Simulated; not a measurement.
# Ge2Cu2Y, a composed functional +U: a self-consistent calculation at fixed positions

Program: an electronic-structure code (development build), plane waves with its own PAW datasets. The cell is a known structure type with other elements put in, at an estimated volume. It was generated, and needn't be a real material.

## Input

Lengths are in Å, energies in eV and positions fractional. Keys for the starting density, mixing and convergence are left out.

```yaml
crystal:
  lattice:
    - [2.010773, 3.48276, 0.0]
    - [-2.010773, 3.48276, 0.0]
    - [0.0, 0.0, 6.458634]
  atoms:
    - { symbol: Ge, position: [0.3333, 0.3334, 0.2645] }
    - { symbol: Ge, position: [0.6667, 0.6666, 0.7355] }
    - { symbol: Cu, position: [0.3333, 0.3334, 0.637] }
    - { symbol: Cu, position: [0.6667, 0.6666, 0.363] }
    - { symbol: "Y", position: [0.0, 0.0, 0.0] }
kpoints:
  mp_grid: { grid: [5, 5, 3], shift: [0.0, 0.0, 0.0] }
magnetization:
  spin_polarized: false
scf:
  occupations: { method: fermi_dirac }
  lower_state_search: "off"
hamiltonian:
  pseudopotentials: { kind: paw }
  xc: { exchange: r2scan, correlation: pbe }
  hubbard:
    projectors: all-electron-ortho-atomic
    sites: [{ species: Cu, l: d, u_eff: 2.18 }]
basis:
  ecutwfc: 500
```

## Result

- Free energy: -25725.9021 eV per cell, -5145.1804 eV per atom (its zero depends on the PAW datasets)
- Energy extrapolated to zero smearing: -25725.8475 eV per cell
- Valence electrons: 77
- k-points at the start of the run: 24
- Spin: not polarised

Electrons near each atom are the smooth valence density's integral over a sphere (radii in Å: Ge 1.40, Cu 1.40, Y 1.40). The spheres may overlap, only waves up to 11 Å⁻¹ are summed, and the values aren't ionic charges.

| Atom | Electrons |
|---|---|
| Ge 1 | 13.18 |
| Ge 2 | 13.18 |
| Cu 3 | 18.65 |
| Cu 4 | 18.65 |
| Y 5 | 8.84 |

Eigenvalues of the Hubbard occupation matrices (for one spin):

- Cu 3 3d: 0.96 0.97 0.97 0.98 0.98
- Cu 4 3d: 0.96 0.97 0.97 0.98 0.98

Long-wave Fourier components of the smooth valence density, as its integral over the cell times exp(-iG·r), in electrons:

| h k l | d, Å | Re | Im |
|---|---|---|---|
| 0 0 1 | 6.459 | -16.5 | 0.00 |
| 0 1 0 | 3.483 | -19.9 | 0.00 |
| 1 0 0 | 3.483 | -19.9 | 0.00 |
| 1 1 0 | 3.483 | -19.9 | 0.00 |
| 0 0 2 | 3.229 | -18.7 | 0.00 |
| 0 1 1 | 3.066 | 18.2 | 0.00 |
| 0 1 -1 | 3.066 | 13.3 | 0.00 |
| 1 0 1 | 3.066 | 18.2 | 0.00 |
| 1 0 -1 | 3.066 | 13.3 | 0.00 |
| 1 1 1 | 3.066 | 13.3 | 0.00 |
| 1 1 -1 | 3.066 | 18.2 | 0.00 |
| 0 1 2 | 2.368 | -5.43 | 0.00 |
| 0 1 -2 | 2.368 | 33.4 | 0.00 |
| 1 0 2 | 2.368 | -5.45 | 0.00 |

This state isn't known to be the ground state.
